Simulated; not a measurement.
# F6I2In4, PBE: a self-consistent calculation at fixed positions

Program: an electronic-structure code (development build), plane waves with its own PAW datasets. The cell is a known structure type with other elements put in, then strained and with its atoms displaced. It was generated, and needn't be a real material.

## Input

Lengths are in Å, energies in eV and positions fractional. Keys for the starting density, mixing and convergence are left out.

```yaml
crystal:
  lattice:
    - [-0.00967, 4.374352, -0.03876]
    - [7.138493, -2.202112, -0.005007]
    - [0.033739, 0.082822, -9.115315]
  atoms:
    - { symbol: F, position: [0.239267, 0.430419, 0.462142] }
    - { symbol: F, position: [0.814259, 0.568485, 0.965997] }
    - { symbol: F, position: [0.246869, 0.446822, 0.039783] }
    - { symbol: F, position: [0.858854, 0.595169, 0.54533] }
    - { symbol: I, position: [0.989762, 0.040779, 0.740237] }
    - { symbol: I, position: [0.953661, 0.937406, 0.257223] }
    - { symbol: F, position: [0.278413, 0.576344, 0.750737] }
    - { symbol: F, position: [0.689123, 0.413704, 0.266522] }
    - { symbol: In, position: [0.377326, 0.741053, 0.553713] }
    - { symbol: In, position: [0.614514, 0.276151, 0.062459] }
    - { symbol: In, position: [0.384562, 0.719912, 0.945821] }
    - { symbol: In, position: [0.635134, 0.297356, 0.446513] }
kpoints:
  mp_grid: { grid: [4, 3, 2], shift: [0.5, 0.0, 0.0] }
magnetization:
  spin_polarized: false
scf:
  occupations: { method: fermi_dirac }
  lower_state_search: "off"
hamiltonian:
  pseudopotentials: { kind: paw }
  xc: pbe
basis:
  ecutwfc: 420
```

## Result

- Free energy: -42268.1147 eV per cell, -3522.3429 eV per atom (its zero depends on the PAW datasets)
- Energy extrapolated to zero smearing: -42268.0039 eV per cell
- Valence electrons: 128
- k-points at the start of the run: 12
- Spin: not polarised

Electrons near each atom are the smooth valence density's integral over a sphere (radii in Å: F 0.96, I 1.40, In 1.40). The spheres may overlap, only waves up to 11 Å⁻¹ are summed, and the values aren't ionic charges.

| Atom | Electrons |
|---|---|
| F 1 | 6.66 |
| F 2 | 6.66 |
| F 3 | 6.68 |
| F 4 | 6.66 |
| I 5 | 14.98 |
| I 6 | 14.99 |
| F 7 | 6.70 |
| F 8 | 6.81 |
| In 9 | 11.20 |
| In 10 | 11.26 |
| In 11 | 11.29 |
| In 12 | 11.57 |

Long-wave Fourier components of the smooth valence density, as its integral over the cell times exp(-iG·r), in electrons:

| h k l | d, Å | Re | Im |
|---|---|---|---|
| 0 0 1 | 9.114 | -2.49 | -0.46 |
| 0 1 0 | 7.133 | -15.1 | 3.59 |
| 0 1 1 | 5.637 | -16.2 | 1.07 |
| 0 1 -1 | 5.598 | 12.7 | -1.51 |
| 0 0 2 | 4.557 | 13.3 | -0.80 |
| 1 -1 0 | 4.187 | 4.82 | 1.01 |
| 1 0 0 | 4.176 | 1.35 | 2.75 |
| 0 1 2 | 3.853 | -36.1 | -1.62 |
| 0 1 -2 | 3.828 | -35.9 | 2.86 |
| 1 -1 1 | 3.827 | -20.7 | -1.19 |
| 1 0 1 | 3.825 | 13.6 | 2.81 |
| 1 -1 -1 | 3.783 | 21.4 | 4.04 |
| 1 0 -1 | 3.769 | -20.6 | -3.70 |
| 0 2 0 | 3.567 | 7.52 | 4.51 |

This state isn't known to be the ground state.
